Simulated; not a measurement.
# Be16O16, r2SCAN +U: a self-consistent calculation at fixed positions

Program: an electronic-structure code (development build), plane waves with its own PAW datasets. The cell is a crystal's, with a point defect. It was generated, and needn't be a real material.

## Input

Lengths are in Å, energies in eV and positions fractional. Keys for the starting density, mixing and convergence are left out.

```yaml
crystal:
  lattice:
    - [5.34682769, 0.0, 0.0]
    - [-2.67341384, 4.63048861, 0.0]
    - [0.0, 0.0, 8.63512671]
  atoms:
    - { symbol: Be, position: [0.166666667, 0.833333333, 0.0] }
    - { symbol: Be, position: [0.166666667, 0.833333333, 0.5] }
    - { symbol: Be, position: [0.191071209, 0.345535604, 0.004429424] }
    - { symbol: Be, position: [0.166666667, 0.333333333, 0.5] }
    - { symbol: Be, position: [0.654464396, 0.808928791, 0.004429424] }
    - { symbol: Be, position: [0.666666667, 0.833333333, 0.5] }
    - { symbol: Be, position: [0.654464396, 0.345535604, 0.004429424] }
    - { symbol: Be, position: [0.666666667, 0.333333333, 0.5] }
    - { symbol: Be, position: [0.333333333, 0.666666667, 0.25] }
    - { symbol: Be, position: [0.333333333, 0.666666667, 0.75] }
    - { symbol: Be, position: [0.333333333, 0.166666667, 0.25] }
    - { symbol: Be, position: [0.333333333, 0.166666667, 0.75] }
    - { symbol: Be, position: [0.833333333, 0.666666667, 0.25] }
    - { symbol: Be, position: [0.833333333, 0.666666667, 0.75] }
    - { symbol: Be, position: [0.833333333, 0.166666667, 0.25] }
    - { symbol: Be, position: [0.833333333, 0.166666667, 0.736184052] }
    - { symbol: O, position: [0.166666667, 0.833333333, 0.1895] }
    - { symbol: O, position: [0.166666667, 0.833333333, 0.6895] }
    - { symbol: O, position: [0.166666667, 0.333333333, 0.1895] }
    - { symbol: O, position: [0.166666667, 0.333333333, 0.6895] }
    - { symbol: O, position: [0.666666667, 0.833333333, 0.1895] }
    - { symbol: O, position: [0.666666667, 0.833333333, 0.6895] }
    - { symbol: O, position: [0.666666667, 0.333333333, 0.1895] }
    - { symbol: O, position: [0.666666667, 0.333333333, 0.6895] }
    - { symbol: O, position: [0.333333333, 0.666666667, 0.4395] }
    - { symbol: O, position: [0.333333333, 0.666666667, 0.9395] }
    - { symbol: O, position: [0.333333333, 0.166666667, 0.4395] }
    - { symbol: O, position: [0.333333333, 0.166666667, 0.9395] }
    - { symbol: O, position: [0.833333333, 0.666666667, 0.4395] }
    - { symbol: O, position: [0.833333333, 0.666666667, 0.9395] }
    - { symbol: O, position: [0.833333333, 0.166666667, 0.4395] }
    - { symbol: O, position: [0.833333333, 0.166666667, 0.9395], spin: 1.0 }
kpoints:
  mp_grid: { grid: [4, 4, 2], shift: [0.0, 0.0, 0.0] }
magnetization:
  spin_polarized: true
scf:
  occupations: { method: gaussian, width: 0.0292 }
hamiltonian:
  pseudopotentials: { kind: paw }
  xc: r2scan
  hubbard:
    projectors: all-electron-ortho-atomic
    sites: [{ species: O, l: p, u_eff: 6.86 }]
basis:
  ecutwfc: 500
total_charge: 1
```

## Result

- Free energy: -10628.8343 eV per cell, -332.1511 eV per atom (its zero depends on the PAW datasets)
- Energy extrapolated to zero smearing: -10628.8343 eV per cell
- Valence electrons: 127
- k-points at the start of the run: 8
- Spin: collinear
- Total spin moment of the cell: about 1.0 μB

Electrons near each atom are the smooth valence density's integral over a sphere (radii in Å: Be 1.31, O 0.95). The spheres may overlap, only waves up to 11 Å⁻¹ are summed, and the values aren't ionic charges. The spin moments are the program's own, from other spheres that don't overlap.

| Atom | Electrons | Spin moment, μB |
|---|---|---|
| Be 1 | 4.60 | 0.00 |
| Be 2 | 4.61 | 0.00 |
| Be 3 | 4.66 | 0.00 |
| Be 4 | 4.61 | 0.00 |
| Be 5 | 4.66 | 0.00 |
| Be 6 | 4.61 | 0.00 |
| Be 7 | 4.66 | 0.00 |
| Be 8 | 4.61 | 0.00 |
| Be 9 | 4.61 | 0.00 |
| Be 10 | 4.61 | 0.00 |
| Be 11 | 4.61 | 0.00 |
| Be 12 | 4.61 | 0.00 |
| Be 13 | 4.61 | 0.00 |
| Be 14 | 4.61 | 0.00 |
| Be 15 | 4.60 | 0.00 |
| Be 16 | 4.52 | 0.01 |
| O 17 | 6.05 | 0.00 |
| O 18 | 6.05 | 0.00 |
| O 19 | 6.06 | 0.02 |
| O 20 | 6.06 | 0.02 |
| O 21 | 6.06 | 0.02 |
| O 22 | 6.06 | 0.02 |
| O 23 | 6.06 | 0.02 |
| O 24 | 6.06 | 0.02 |
| O 25 | 6.05 | 0.00 |
| O 26 | 6.08 | 0.00 |
| O 27 | 6.05 | 0.00 |
| O 28 | 6.08 | 0.00 |
| O 29 | 6.05 | 0.00 |
| O 30 | 6.08 | 0.00 |
| O 31 | 6.05 | 0.00 |
| O 32 | 5.63 | 0.69 |

Long-wave Fourier components of the smooth valence density, as its integral over the cell times exp(-iG·r), in electrons:

| h k l | d, Å | Re | Im |
|---|---|---|---|
| 0 0 1 | 8.635 | -0.41 | -0.24 |
| 0 1 0 | 4.630 | -0.41 | 0.49 |
| 1 0 0 | 4.630 | -0.41 | -0.49 |
| 1 -1 0 | 4.630 | 0.41 | -0.49 |
| 0 0 2 | 4.318 | -0.14 | -0.47 |
| 0 1 1 | 4.081 | -0.54 | 0.40 |
| 0 1 -1 | 4.081 | -0.29 | 0.50 |
| 1 0 1 | 4.081 | -0.29 | -0.50 |
| 1 0 -1 | 4.081 | -0.54 | -0.40 |
| 1 -1 1 | 4.081 | 0.54 | -0.40 |
| 1 -1 -1 | 4.081 | 0.29 | -0.50 |
| 0 1 2 | 3.158 | -0.50 | 0.06 |
| 0 1 -2 | 3.158 | 0.00 | 0.37 |
| 1 0 2 | 3.158 | 0.00 | -0.37 |

This state isn't known to be the ground state.
